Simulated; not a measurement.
# Se2Lu, B3LYP: a self-consistent calculation at fixed positions

Program: an electronic-structure code (development build), plane waves with its own PAW datasets. The cell is a known structure type with other elements put in, at an estimated volume. It was generated, and needn't be a real material.

## Input

Lengths are in Å, energies in eV and positions fractional. Keys for the starting density, mixing and convergence are left out.

```yaml
crystal:
  lattice:
    - [3.51636, 0.0, 0.0]
    - [-1.75818, 3.045258, 0.0]
    - [0.0, -2.030168, 6.551182]
  atoms:
    - { symbol: Se, position: [0.25, 0.5, 0.75] }
    - { symbol: Se, position: [0.75, 0.5, 0.25] }
    - { symbol: Lu, position: [0.0, 0.0, 0.0] }
kpoints:
  mp_grid: { grid: [4, 4, 2], shift: [0, 0, 0] }
magnetization:
  spin_polarized: false
scf:
  occupations: { method: gaussian, width: 0.0156 }
hamiltonian:
  pseudopotentials: { kind: paw }
  xc: b3lyp
basis:
  ecutwfc: 420
```

## Result

The hybrid ran on the mesh above. Its free energy and density were then corrected to a 6×6×3 mesh, by adding the change that a BLYP run showed between the two meshes.

- Free energy: -25705.6394 eV per cell, -8568.5465 eV per atom (its zero depends on the PAW datasets)
- Valence electrons: 57
- k-points at the start of the run: 14
- Spin: not polarised

Electrons near each atom are the smooth valence density's integral over a sphere (radii in Å: Se 1.40, Lu 1.40). The spheres may overlap, only waves up to 11 Å⁻¹ are summed, and the values aren't ionic charges.

| Atom | Electrons |
|---|---|
| Se 1 | 15.16 |
| Se 2 | 15.16 |
| Lu 3 | 23.33 |

Long-wave Fourier components of the smooth valence density, as its integral over the cell times exp(-iG·r), in electrons:

| h k l | d, Å | Re | Im |
|---|---|---|---|
| 0 0 1 | 6.551 | 22.6 | 0.00 |
| 0 0 2 | 3.276 | -4.92 | 0.00 |
| 1 0 0 | 3.009 | 17.2 | 0.00 |
| 1 -1 0 | 3.009 | 17.2 | 0.00 |
| 0 1 -1 | 3.009 | 17.2 | 0.00 |
| 1 0 -1 | 2.909 | -4.52 | 0.00 |
| 1 -1 1 | 2.909 | -4.52 | 0.00 |
| 0 1 0 | 2.909 | -4.50 | 0.00 |
| 0 1 -2 | 2.588 | 35.3 | 0.00 |
| 1 0 1 | 2.588 | 35.4 | 0.00 |
| 1 -1 -1 | 2.588 | 35.4 | 0.00 |
| 1 0 -2 | 2.407 | 14.7 | 0.00 |
| 1 -1 2 | 2.407 | 14.7 | 0.00 |
| 0 1 1 | 2.407 | 14.7 | 0.00 |

This state isn't known to be the ground state.
